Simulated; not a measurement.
# Ba2YCu3O7, PBE +U: a self-consistent calculation at fixed positions

Program: an electronic-structure code (development build), plane waves with its own PAW datasets. The cell is a slab in vacuum. It was generated, and needn't be a real material.

## Input

Lengths are in Å, energies in eV and positions fractional. Keys for the starting density, mixing and convergence are left out.

```yaml
crystal:
  lattice:
    - [12.020637, 0.0, 0.0]
    - [-1.180048, 5.216569, 0.0]
    - [0.0, 0.0, 19.11170788]
  atoms:
    - { symbol: Ba, position: [0.191425, 0.386408, 0.46841164] }
    - { symbol: Ba, position: [0.853483, 0.226124, 0.51993704] }
    - { symbol: "Y", position: [0.539641, 0.079901, 0.55516492] }
    - { symbol: Cu, position: [0.017789, 0.782121, 0.48593069], spin: -2.38 }
    - { symbol: Cu, position: [0.352727, 0.981608, 0.44475355], spin: -2.38 }
    - { symbol: Cu, position: [0.689086, 0.652146, 0.54687041], spin: -2.38 }
    - { symbol: O, position: [0.167479, 0.871742, 0.46818142] }
    - { symbol: O, position: [0.885516, 0.736271, 0.5148265] }
    - { symbol: O, position: [0.395839, 0.720691, 0.50258886] }
    - { symbol: O, position: [0.63507, 0.866674, 0.47115344] }
    - { symbol: O, position: [0.396797, 0.230944, 0.49458717] }
    - { symbol: O, position: [0.655769, 0.341858, 0.4742722] }
    - { symbol: O, position: [0.045648, 0.052207, 0.55524645] }
kpoints:
  mp_grid: { grid: [2, 4, 1], shift: [0.5, 0.0, 0.0] }
magnetization:
  spin_polarized: true
scf:
  occupations: { method: fermi_dirac }
  lower_state_search: "off"
hamiltonian:
  pseudopotentials: { kind: paw }
  xc: pbe
  hubbard:
    projectors: all-electron-ortho-atomic
    sites: [{ species: Cu, l: d, u_eff: 4.41 }]
efield:
  axis: 3
  dipole_correction: true
  amplitude: -0.262
basis:
  ecutwfc: 420
```

## Result

- Free energy: -39584.6073 eV per cell, -3044.9698 eV per atom (its zero depends on the PAW datasets)
- Valence electrons: 130
- Spin: collinear
- Total spin moment of the cell: about -3.5 μB

Electrons near each atom are the smooth valence density's integral over a sphere (radii in Å: Ba 1.40, Y 1.40, Cu 1.40, O 0.95). The spheres may overlap, only waves up to 11 Å⁻¹ are summed, and the values aren't ionic charges. The spin moments are the program's own, from other spheres that don't overlap.

| Atom | Electrons | Spin moment, μB |
|---|---|---|
| Ba 1 | 7.36 | 0.00 |
| Ba 2 | 7.37 | 0.00 |
| Y 3 | 8.80 | 0.02 |
| Cu 4 | 19.94 | -0.26 |
| Cu 5 | 19.39 | -0.25 |
| Cu 6 | 18.35 | -0.06 |
| O 7 | 5.58 | -0.22 |
| O 8 | 5.65 | -0.27 |
| O 9 | 5.44 | -0.25 |
| O 10 | 5.36 | -0.51 |
| O 11 | 5.66 | -0.16 |
| O 12 | 5.41 | -0.33 |
| O 13 | 5.43 | -0.61 |

Long-wave Fourier components of the smooth valence density, as its integral over the cell times exp(-iG·r), in electrons:

| h k l | d, Å | Re | Im |
|---|---|---|---|
| 0 0 1 | 19.112 | -125 | -0.39 |
| 1 0 0 | 11.724 | -4.40 | 0.96 |
| 1 0 1 | 9.994 | -9.12 | -0.75 |
| 1 0 -1 | 9.994 | 15.9 | -1.34 |
| 0 0 2 | 9.556 | 111 | 1.21 |
| 1 0 2 | 7.407 | 22.4 | 0.74 |
| 1 0 -2 | 7.407 | -23.8 | 1.89 |
| 0 0 3 | 6.371 | -89.9 | -2.59 |
| 2 0 0 | 5.862 | 2.60 | -3.76 |
| 2 0 1 | 5.604 | 3.27 | 5.77 |
| 2 0 -1 | 5.604 | -9.05 | 1.06 |
| 1 0 3 | 5.598 | -33.6 | -0.99 |
| 1 0 -3 | 5.598 | 27.3 | -2.45 |
| 0 1 0 | 5.217 | 22.5 | 25.6 |

This state isn't known to be the ground state.
